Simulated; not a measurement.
# NiO2H2, a composed functional: a self-consistent calculation at fixed positions

Program: an electronic-structure code (development build), plane waves with its own PAW datasets. The cell is strained, with displaced atoms. It was generated, and needn't be a real material.

## Input

Lengths are in Å, energies in eV and positions fractional. Keys for the starting density, mixing and convergence are left out.

```yaml
crystal:
  lattice:
    - [3.131927, -0.014125, 0.002355]
    - [-1.578196, 2.749304, 0.014565]
    - [0.003468, 0.026776, 4.596946]
  atoms:
    - { symbol: Ni, position: [0.004284, 0.020304, 0.003575], spin: 2.0 }
    - { symbol: O, position: [0.352891, 0.687877, 0.209755], spin: 0.0 }
    - { symbol: O, position: [0.664978, 0.337896, 0.790873], spin: 0.0 }
    - { symbol: H, position: [0.302297, 0.636712, 0.463591], spin: 0.0 }
    - { symbol: H, position: [0.656705, 0.324899, 0.543103], spin: 0.0 }
kpoints:
  mp_grid: { grid: [7, 7, 4], shift: [0, 0, 0] }
magnetization:
  spin_polarized: true
scf:
  occupations: { method: fermi_dirac }
hamiltonian:
  pseudopotentials: { kind: paw }
  xc:
    exchange: hjs_pbesol
    correlation: pbesol
    exx: { coeff: 0.202, omega: 0.276 }
basis:
  ecutwfc: 420
```

## Result

- Free energy: -6966.7462 eV per cell, -1393.3492 eV per atom (its zero depends on the PAW datasets)
- Energy extrapolated to zero smearing: -6966.7462 eV per cell
- Valence electrons: 32
- k-points at the start of the run: 99
- Spin: collinear
- Total spin moment of the cell: about 2.0 μB

Electrons near each atom are the smooth valence density's integral over a sphere (radii in Å: Ni 1.38, O 0.95, H 0.66). The spheres may overlap, only waves up to 11 Å⁻¹ are summed, and the values aren't ionic charges. The spin moments are the program's own, from other spheres that don't overlap.

| Atom | Electrons | Spin moment, μB |
|---|---|---|
| Ni 1 | 17.74 | 1.68 |
| O 2 | 5.72 | 0.09 |
| O 3 | 5.74 | 0.08 |
| H 4 | 0.66 | 0.00 |
| H 5 | 0.71 | 0.00 |

Long-wave Fourier components of the smooth valence density, as its integral over the cell times exp(-iG·r), in electrons:

| h k l | d, Å | Re | Im |
|---|---|---|---|
| 0 0 1 | 4.597 | 16.9 | -0.32 |
| 0 1 0 | 2.742 | 8.50 | -1.39 |
| 1 -1 0 | 2.730 | 8.29 | 1.18 |
| 1 0 0 | 2.709 | 7.81 | -0.13 |
| 0 1 1 | 2.367 | 17.8 | -2.18 |
| 1 -1 -1 | 2.352 | 4.83 | 1.28 |
| 0 1 -1 | 2.343 | 4.84 | -0.65 |
| 1 -1 1 | 2.343 | 17.5 | 1.03 |
| 1 0 1 | 2.341 | 5.05 | -0.19 |
| 1 0 -1 | 2.327 | 17.0 | -0.25 |
| 0 0 2 | 2.298 | 5.86 | -0.52 |
| 0 1 2 | 1.772 | 12.9 | -2.00 |
| 1 -1 -2 | 1.762 | 9.34 | 1.37 |
| 1 0 2 | 1.759 | 9.83 | -0.70 |

This state isn't known to be the ground state.
